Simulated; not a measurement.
# Sb2Cd2Br2Se4, PBE: a self-consistent calculation at fixed positions

Program: an electronic-structure code (development build), plane waves with its own PAW datasets. The cell is a known structure type with other elements put in, then strained and with its atoms displaced. It was generated, and needn't be a real material.

## Input

Lengths are in Å, energies in eV and positions fractional. Keys for the starting density, mixing and convergence are left out.

```yaml
crystal:
  lattice:
    - [-0.022097, 4.077725, -0.075423]
    - [6.796398, -2.074862, 0.005472]
    - [0.203649, 0.182548, -9.971096]
  atoms:
    - { symbol: Sb, position: [0.272662, 0.58541, 0.32724] }
    - { symbol: Sb, position: [0.760804, 0.405134, 0.681314] }
    - { symbol: Cd, position: [0.988245, 0.989814, 0.492229] }
    - { symbol: Cd, position: [0.011306, 0.0146, 0.006425] }
    - { symbol: Br, position: [0.381985, 0.760701, 0.915847] }
    - { symbol: Br, position: [0.6461, 0.335743, 0.078465] }
    - { symbol: Se, position: [0.85968, 0.805423, 0.267024] }
    - { symbol: Se, position: [0.072535, 0.114484, 0.731408] }
    - { symbol: Se, position: [0.378369, 0.708221, 0.566112] }
    - { symbol: Se, position: [0.613963, 0.266101, 0.438205] }
kpoints:
  mp_grid: { grid: [5, 3, 2], shift: [0.5, 0.5, 0.0] }
magnetization:
  spin_polarized: false
scf:
  occupations: { method: gaussian, width: 0.0323 }
  lower_state_search: "off"
hamiltonian:
  pseudopotentials: { kind: paw }
  xc: pbe
basis:
  ecutwfc: 420
```

## Result

- Free energy: -56924.3874 eV per cell, -5692.4387 eV per atom (its zero depends on the PAW datasets)
- Energy extrapolated to zero smearing: -56924.3874 eV per cell
- Valence electrons: 148
- k-points at the start of the run: 16
- Spin: not polarised

Electrons near each atom are the smooth valence density's integral over a sphere (radii in Å: Sb 1.40, Cd 1.40, Br 1.40, Se 1.40). The spheres may overlap, only waves up to 11 Å⁻¹ are summed, and the values aren't ionic charges.

| Atom | Electrons |
|---|---|
| Sb 1 | 13.05 |
| Sb 2 | 12.85 |
| Cd 3 | 18.77 |
| Cd 4 | 18.48 |
| Br 5 | 6.02 |
| Br 6 | 5.99 |
| Se 7 | 15.13 |
| Se 8 | 14.97 |
| Se 9 | 15.03 |
| Se 10 | 14.99 |

Long-wave Fourier components of the smooth valence density, as its integral over the cell times exp(-iG·r), in electrons:

| h k l | d, Å | Re | Im |
|---|---|---|---|
| 0 0 1 | 9.965 | -32.8 | -0.79 |
| 0 1 0 | 6.783 | 22.2 | 3.29 |
| 0 1 1 | 5.675 | 28.5 | 2.99 |
| 0 1 -1 | 5.542 | -8.54 | -6.91 |
| 0 0 2 | 4.982 | 17.1 | 0.49 |
| 0 1 2 | 4.065 | 21.7 | -1.98 |
| 0 1 -2 | 3.968 | 26.8 | -5.46 |
| 1 -1 0 | 3.916 | 26.5 | 0.74 |
| 1 0 0 | 3.891 | 25.2 | 4.34 |
| 1 -1 1 | 3.680 | 7.19 | -6.00 |
| 1 0 1 | 3.678 | 16.1 | 1.94 |
| 1 -1 -1 | 3.610 | 12.6 | 1.49 |
| 1 0 -1 | 3.573 | 4.40 | -4.55 |
| 0 2 0 | 3.392 | 2.49 | -4.33 |

This state isn't known to be the ground state.
